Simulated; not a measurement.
# Pt4In2La4, a composed functional: a self-consistent calculation at fixed positions

Program: an electronic-structure code (development build), plane waves with its own PAW datasets. The cell is a known structure type with other elements put in, at an estimated volume, with no exact symmetry. It was generated, and needn't be a real material.

## Input

Lengths are in Å, energies in eV and positions fractional. Keys for the starting density, mixing and convergence are left out.

```yaml
crystal:
  lattice:
    - [4.94531356, 2.94592679, -0.06359886]
    - [5.05705002, -3.13746411, 0.087124]
    - [1.82429605, 0.16813994, -7.84262543]
  atoms:
    - { symbol: Pt, position: [0.348427, 0.968355, 0.037617] }
    - { symbol: Pt, position: [0.997536, 0.741072, 0.514907] }
    - { symbol: Pt, position: [0.726959, 0.932578, 0.03423] }
    - { symbol: Pt, position: [0.01642, 0.243147, 0.524393] }
    - { symbol: In, position: [0.20818, 0.855652, 0.753195] }
    - { symbol: In, position: [0.848713, 0.146982, 0.220022] }
    - { symbol: La, position: [0.527657, 0.215541, 0.691164] }
    - { symbol: La, position: [0.784618, 0.515678, 0.877541] }
    - { symbol: La, position: [0.501713, 0.744443, 0.347235] }
    - { symbol: La, position: [0.161497, 0.530617, 0.158567] }
kpoints:
  mp_grid: { grid: [4, 4, 3], shift: [0.5, 0.0, 0.5] }
magnetization:
  spin_polarized: false
scf:
  occupations: { method: fermi_dirac }
  lower_state_search: "off"
hamiltonian:
  pseudopotentials: { kind: paw }
  xc:
    exchange: { pbe: { weight: 1.0, kappa: 1.264, mu: 0.2572 } }
    correlation: pbe
basis:
  ecutwfc: 420
```

## Result

- Free energy: -86843.2376 eV per cell, -8684.3238 eV per atom (its zero depends on the PAW datasets)
- Energy extrapolated to zero smearing: -86843.1242 eV per cell
- Valence electrons: 142
- k-points at the start of the run: 24
- Spin: not polarised

Electrons near each atom are the smooth valence density's integral over a sphere (radii in Å: Pt 1.40, In 1.40, La 1.40). The spheres may overlap, only waves up to 11 Å⁻¹ are summed, and the values aren't ionic charges.

| Atom | Electrons |
|---|---|
| Pt 1 | 17.73 |
| Pt 2 | 16.95 |
| Pt 3 | 17.83 |
| Pt 4 | 16.96 |
| In 5 | 11.63 |
| In 6 | 11.71 |
| La 7 | 8.27 |
| La 8 | 8.35 |
| La 9 | 8.37 |
| La 10 | 8.34 |

Long-wave Fourier components of the smooth valence density, as its integral over the cell times exp(-iG·r), in electrons:

| h k l | d, Å | Re | Im |
|---|---|---|---|
| 0 0 1 | 7.840 | 4.85 | -3.44 |
| 0 1 0 | 5.269 | 27.7 | 11.6 |
| 1 0 0 | 5.046 | 18.8 | 2.04 |
| 1 1 0 | 4.870 | -0.94 | -5.01 |
| 1 1 1 | 4.631 | -9.69 | 1.54 |
| 1 0 1 | 4.588 | -20.4 | 6.37 |
| 0 1 1 | 4.540 | 18.3 | 3.43 |
| 0 1 -1 | 4.223 | 19.6 | 9.93 |
| 1 0 -1 | 3.966 | -34.6 | 5.47 |
| 0 0 2 | 3.920 | 23.3 | -19.1 |
| 1 1 -1 | 3.772 | -13.1 | -2.83 |
| 1 1 2 | 3.458 | -12.0 | 1.81 |
| 1 0 2 | 3.366 | 8.07 | -2.28 |
| 0 1 2 | 3.270 | 3.24 | -4.73 |

This state isn't known to be the ground state.
